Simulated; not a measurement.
# Ni4As8, LDA: a self-consistent calculation at fixed positions

Program: an electronic-structure code (development build), plane waves with its own PAW datasets. The cell is disordered. It was generated, and needn't be a real material.

## Input

Lengths are in Å, energies in eV and positions fractional. Keys for the starting density, mixing and convergence are left out.

```yaml
crystal:
  lattice:
    - [6.641577, -0.904765, 0.058761]
    - [0.031058, 5.102929, 0.171095]
    - [-0.951864, -0.065582, 5.719085]
  atoms:
    - { symbol: Ni, position: [0.921685, 0.812165, 0.895432] }
    - { symbol: Ni, position: [0.441937, 0.342766, 0.323664] }
    - { symbol: Ni, position: [0.234545, 0.545631, 0.924494] }
    - { symbol: Ni, position: [0.784297, 0.98582, 0.48265] }
    - { symbol: As, position: [0.278184, 0.774788, 0.324451] }
    - { symbol: As, position: [0.059842, 0.146267, 0.227632] }
    - { symbol: As, position: [0.530178, 0.661426, 0.674599] }
    - { symbol: As, position: [0.772379, 0.431574, 0.142085] }
    - { symbol: As, position: [0.572253, 0.834414, 0.089214] }
    - { symbol: As, position: [0.965483, 0.460115, 0.556782] }
    - { symbol: As, position: [0.187006, 0.039907, 0.652466] }
    - { symbol: As, position: [0.592091, 0.187854, 0.774102] }
kpoints:
  mp_grid: { grid: [3, 4, 3], shift: [0.5, 0.5, 0.0] }
magnetization:
  spin_polarized: false
scf:
  occupations: { method: fermi_dirac }
  lower_state_search: "off"
hamiltonian:
  pseudopotentials: { kind: paw }
  xc: lda
basis:
  ecutwfc: 420
```

## Result

- Free energy: -61278.6655 eV per cell, -5106.5555 eV per atom (its zero depends on the PAW datasets)
- Energy extrapolated to zero smearing: -61278.5445 eV per cell
- Valence electrons: 192
- k-points at the start of the run: 18
- Spin: not polarised

Electrons near each atom are the smooth valence density's integral over a sphere (radii in Å: Ni 1.38, As 1.40). The spheres may overlap, only waves up to 11 Å⁻¹ are summed, and the values aren't ionic charges.

| Atom | Electrons |
|---|---|
| Ni 1 | 17.54 |
| Ni 2 | 17.48 |
| Ni 3 | 17.46 |
| Ni 4 | 17.62 |
| As 5 | 14.19 |
| As 6 | 14.18 |
| As 7 | 14.23 |
| As 8 | 14.16 |
| As 9 | 14.19 |
| As 10 | 14.03 |
| As 11 | 14.06 |
| As 12 | 14.15 |

Long-wave Fourier components of the smooth valence density, as the integral over the cell of the density times exp(-iG·r), in electrons:

| h k l | d, Å | Re | Im |
|---|---|---|---|
| 1 0 0 | 6.571 | -1.88 | 3.06 |
| 0 0 1 | 5.730 | -4.63 | -0.89 |
| 0 1 0 | 5.064 | 0.50 | 8.32 |
| 1 0 -1 | 4.684 | 3.91 | -4.06 |
| 1 -1 0 | 4.282 | 7.76 | 11.4 |
| 1 0 1 | 4.028 | -3.73 | 4.24 |
| 0 1 1 | 3.797 | -27.1 | 19.6 |
| 0 1 -1 | 3.792 | 0.28 | 12.9 |
| 1 1 0 | 3.785 | 11.8 | 11.3 |
| 1 -1 -1 | 3.607 | -5.94 | 0.78 |
| 1 1 -1 | 3.292 | 11.5 | 17.5 |
| 2 0 0 | 3.286 | 2.03 | -1.17 |
| 1 -1 1 | 3.277 | 1.60 | -3.02 |
| 2 0 -1 | 3.057 | -15.9 | -16.1 |

This state isn't known to be the ground state. Spin polarisation was switched off, and a magnetic state may lie much lower.
